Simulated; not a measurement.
# Na4Hg4, PBE: a self-consistent calculation at fixed positions

Program: an electronic-structure code (development build), plane waves with its own PAW datasets. The cell matches entry 2310235 of the Crystallography Open Database, at 1.045 times its volume per atom.

## Input

Lengths are in Å, energies in eV and positions fractional. Keys for the starting density, mixing and convergence are left out.

```yaml
crystal:
  lattice:
    - [3.648101, 5.474688, 0.0]
    - [3.648101, -5.474688, 0.0]
    - [0.0, 0.0, -5.286956]
  atoms:
    - { symbol: Na, position: [0.368, 0.632, 0.75] }
    - { symbol: Na, position: [0.632, 0.368, 0.25] }
    - { symbol: Hg, position: [0.3, 0.124, 0.75] }
    - { symbol: Hg, position: [0.7, 0.876, 0.25] }
    - { symbol: Hg, position: [0.124, 0.3, 0.25] }
    - { symbol: Hg, position: [0.876, 0.7, 0.75] }
    - { symbol: Na, position: [0.814, 0.186, 0.75] }
    - { symbol: Na, position: [0.186, 0.814, 0.25] }
kpoints:
  mp_grid: { grid: [3, 3, 4], shift: [0.5, 0.5, 0.5] }
magnetization:
  spin_polarized: false
scf:
  occupations: { method: gaussian, width: 0.0171 }
  lower_state_search: "off"
hamiltonian:
  pseudopotentials: { kind: paw }
  xc: pbe
basis:
  ecutwfc: 420
```

## Result

- Free energy: -61201.4579 eV per cell, -7650.1822 eV per atom (its zero depends on the PAW datasets)
- Energy extrapolated to zero smearing: -61201.4573 eV per cell
- Valence electrons: 116
- k-points at the start of the run: 8
- Spin: not polarised

Electrons near each atom are the smooth valence density's integral over a sphere (radii in Å: Na 1.40, Hg 1.40). The spheres may overlap, only waves up to 11 Å⁻¹ are summed, and the values aren't ionic charges.

| Atom | Electrons |
|---|---|
| Na 1 | 8.25 |
| Na 2 | 8.25 |
| Hg 3 | 18.54 |
| Hg 4 | 18.54 |
| Hg 5 | 18.54 |
| Hg 6 | 18.54 |
| Na 7 | 8.27 |
| Na 8 | 8.27 |

Long-wave Fourier components of the smooth valence density, as its integral over the cell times exp(-iG·r), in electrons:

| h k l | d, Å | Re | Im |
|---|---|---|---|
| 0 1 0 | 6.072 | 9.60 | 0.00 |
| 1 0 0 | 6.072 | 9.60 | 0.00 |
| 1 -1 0 | 5.475 | 18.4 | 0.00 |
| 0 1 1 | 3.987 | -4.85 | 0.00 |
| 0 1 -1 | 3.987 | 4.85 | 0.00 |
| 1 0 1 | 3.987 | 4.85 | 0.00 |
| 1 0 -1 | 3.987 | -4.85 | 0.00 |
| 1 -1 1 | 3.803 | 27.9 | 0.00 |
| 1 -1 -1 | 3.803 | -27.9 | 0.00 |
| 1 1 0 | 3.648 | -22.7 | 0.00 |
| 1 -2 0 | 3.264 | -3.13 | 0.00 |
| 2 -1 0 | 3.264 | -3.13 | 0.00 |
| 0 2 0 | 3.036 | -30.5 | 0.00 |
| 2 0 0 | 3.036 | -30.5 | 0.00 |

This state isn't known to be the ground state.
